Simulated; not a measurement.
# Ta2Pd4, PBE: a self-consistent calculation at fixed positions

Program: an electronic-structure code (development build), plane waves with its own PAW datasets. The cell is a known structure type with other elements put in, then strained and with its atoms displaced. It was generated, and needn't be a real material.

## Input

Lengths are in Å, energies in eV and positions fractional. Keys for the starting density, mixing and convergence are left out.

```yaml
crystal:
  lattice:
    - [0.033642, 3.687002, 3.594973]
    - [3.540322, 0.040205, 3.58841]
    - [3.60375, 3.743866, -0.023222]
  atoms:
    - { symbol: Ta, position: [0.370513, 0.386048, 0.375289] }
    - { symbol: Ta, position: [0.621325, 0.627414, 0.606319] }
    - { symbol: Pd, position: [0.015311, 0.975779, 0.01579] }
    - { symbol: Pd, position: [0.485589, 0.011366, 0.993747] }
    - { symbol: Pd, position: [0.001245, 0.995995, 0.506486] }
    - { symbol: Pd, position: [0.991775, 0.503745, 0.019396] }
kpoints:
  mp_grid: { grid: [4, 4, 4], shift: [0.0, 0.0, 0.5] }
magnetization:
  spin_polarized: false
scf:
  occupations: { method: cold, width: 0.1361 }
  lower_state_search: "off"
hamiltonian:
  pseudopotentials: { kind: paw }
  xc: pbe
basis:
  ecutwfc: 420
```

## Result

- Free energy: -47755.6254 eV per cell, -7959.2709 eV per atom (its zero depends on the PAW datasets)
- Energy extrapolated to zero smearing: -47755.6220 eV per cell
- Valence electrons: 98
- k-points at the start of the run: 32
- Spin: not polarised

Electrons near each atom are the smooth valence density's integral over a sphere (radii in Å: Ta 1.40, Pd 1.40). The spheres may overlap, only waves up to 11 Å⁻¹ are summed, and the values aren't ionic charges.

| Atom | Electrons |
|---|---|
| Ta 1 | 10.95 |
| Ta 2 | 10.96 |
| Pd 3 | 17.70 |
| Pd 4 | 17.71 |
| Pd 5 | 17.66 |
| Pd 6 | 17.72 |

Long-wave Fourier components of the smooth valence density, as the integral over the cell of the density times exp(-iG·r), in electrons:

| h k l | d, Å | Re | Im |
|---|---|---|---|
| 0 0 1 | 4.231 | 15.1 | -2.79 |
| 1 1 1 | 4.195 | -17.0 | 0.70 |
| 1 0 0 | 4.144 | 15.9 | -2.34 |
| 0 1 0 | 4.133 | 15.3 | 2.38 |
| 1 0 1 | 3.694 | 0.77 | -4.54 |
| 1 1 0 | 3.603 | 0.37 | 0.34 |
| 0 1 1 | 3.554 | 1.49 | 2.40 |
| 1 1 2 | 2.596 | -10.3 | -1.98 |
| 0 1 -1 | 2.585 | 10.2 | -1.35 |
| 2 1 1 | 2.574 | -10.6 | 0.12 |
| 1 0 -1 | 2.541 | 10.2 | 0.59 |
| 1 -1 0 | 2.528 | 10.0 | -4.42 |
| 1 2 1 | 2.520 | -10.2 | 0.05 |
| 1 0 2 | 2.236 | 21.9 | -5.61 |

This state isn't known to be the ground state.
